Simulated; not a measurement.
# Li6Ag4Ge6, PBE: a self-consistent calculation at fixed positions

Program: an electronic-structure code (development build), plane waves with its own PAW datasets. The cell is a slab in vacuum. It was generated, and needn't be a real material.

## Input

Lengths are in Å, energies in eV and positions fractional. Keys for the starting density, mixing and convergence are left out.

```yaml
crystal:
  lattice:
    - [6.174956, 0.0, 0.0]
    - [0.02997, -6.211442, 0.0]
    - [0.0, 0.0, 15.058508]
  atoms:
    - { symbol: Li, position: [0.253766, 0.76253, 0.054191] }
    - { symbol: Li, position: [0.738965, 0.266132, 0.257406] }
    - { symbol: Ag, position: [0.982784, 0.014104, 0.369032] }
    - { symbol: Ag, position: [0.996976, 0.497878, 0.157594] }
    - { symbol: Ag, position: [0.475986, 0.515422, 0.365709] }
    - { symbol: Ag, position: [0.498557, 0.991469, 0.157474] }
    - { symbol: Ge, position: [0.251275, 0.247366, 0.05613] }
    - { symbol: Ge, position: [0.240538, 0.255336, 0.259696] }
    - { symbol: Ge, position: [0.762128, 0.761118, 0.265676] }
    - { symbol: Ge, position: [0.773585, 0.73911, 0.05061] }
    - { symbol: Li, position: [0.996345, 0.002097, 0.159485] }
    - { symbol: Li, position: [0.996012, 0.5123, 0.370818] }
    - { symbol: Li, position: [0.505553, 0.511312, 0.154445] }
    - { symbol: Li, position: [0.488162, 0.04042, 0.364598] }
    - { symbol: Ge, position: [0.752352, 0.245786, 0.05172] }
    - { symbol: Ge, position: [0.237037, 0.758798, 0.26998] }
kpoints:
  mp_grid: { grid: [3, 3, 1], shift: [0.5, 0.0, 0.0] }
magnetization:
  spin_polarized: false
scf:
  occupations: { method: fermi_dirac }
  lower_state_search: "off"
hamiltonian:
  pseudopotentials: { kind: paw }
  xc: pbe
basis:
  ecutwfc: 420
```

## Result

- Free energy: -57358.9752 eV per cell, -3584.9360 eV per atom (its zero depends on the PAW datasets)
- Energy extrapolated to zero smearing: -57358.8631 eV per cell
- Valence electrons: 178
- k-points at the start of the run: 5
- Spin: not polarised

Electrons near each atom are the smooth valence density's integral over a sphere (radii in Å: Li 1.40, Ag 1.40, Ge 1.40). The spheres may overlap, only waves up to 11 Å⁻¹ are summed, and the values aren't ionic charges.

| Atom | Electrons |
|---|---|
| Li 1 | 2.58 |
| Li 2 | 2.83 |
| Ag 3 | 18.04 |
| Ag 4 | 18.25 |
| Ag 5 | 18.05 |
| Ag 6 | 18.17 |
| Ge 7 | 12.70 |
| Ge 8 | 12.93 |
| Ge 9 | 12.91 |
| Ge 10 | 12.70 |
| Li 11 | 2.95 |
| Li 12 | 2.60 |
| Li 13 | 2.83 |
| Li 14 | 2.63 |
| Ge 15 | 12.68 |
| Ge 16 | 12.92 |

Long-wave Fourier components of the smooth valence density, as its integral over the cell times exp(-iG·r), in electrons:

| h k l | d, Å | Re | Im |
|---|---|---|---|
| 0 0 1 | 15.059 | 32.4 | -126 |
| 0 0 2 | 7.529 | -28.3 | -15.0 |
| 0 1 0 | 6.211 | 0.72 | 0.33 |
| 1 0 0 | 6.175 | 4.53 | -0.47 |
| 0 1 1 | 5.742 | 6.24 | -11.2 |
| 0 1 -1 | 5.742 | -7.17 | -9.87 |
| 1 0 1 | 5.713 | -6.50 | 8.20 |
| 1 0 -1 | 5.713 | 8.57 | 14.0 |
| 0 0 3 | 5.019 | 24.4 | -24.0 |
| 0 1 2 | 4.791 | -9.34 | -16.1 |
| 0 1 -2 | 4.791 | 8.27 | -16.8 |
| 1 0 2 | 4.775 | 7.50 | 17.1 |
| 1 0 -2 | 4.775 | -8.03 | 17.7 |
| 1 1 0 | 4.390 | -18.1 | 2.28 |

This state isn't known to be the ground state.
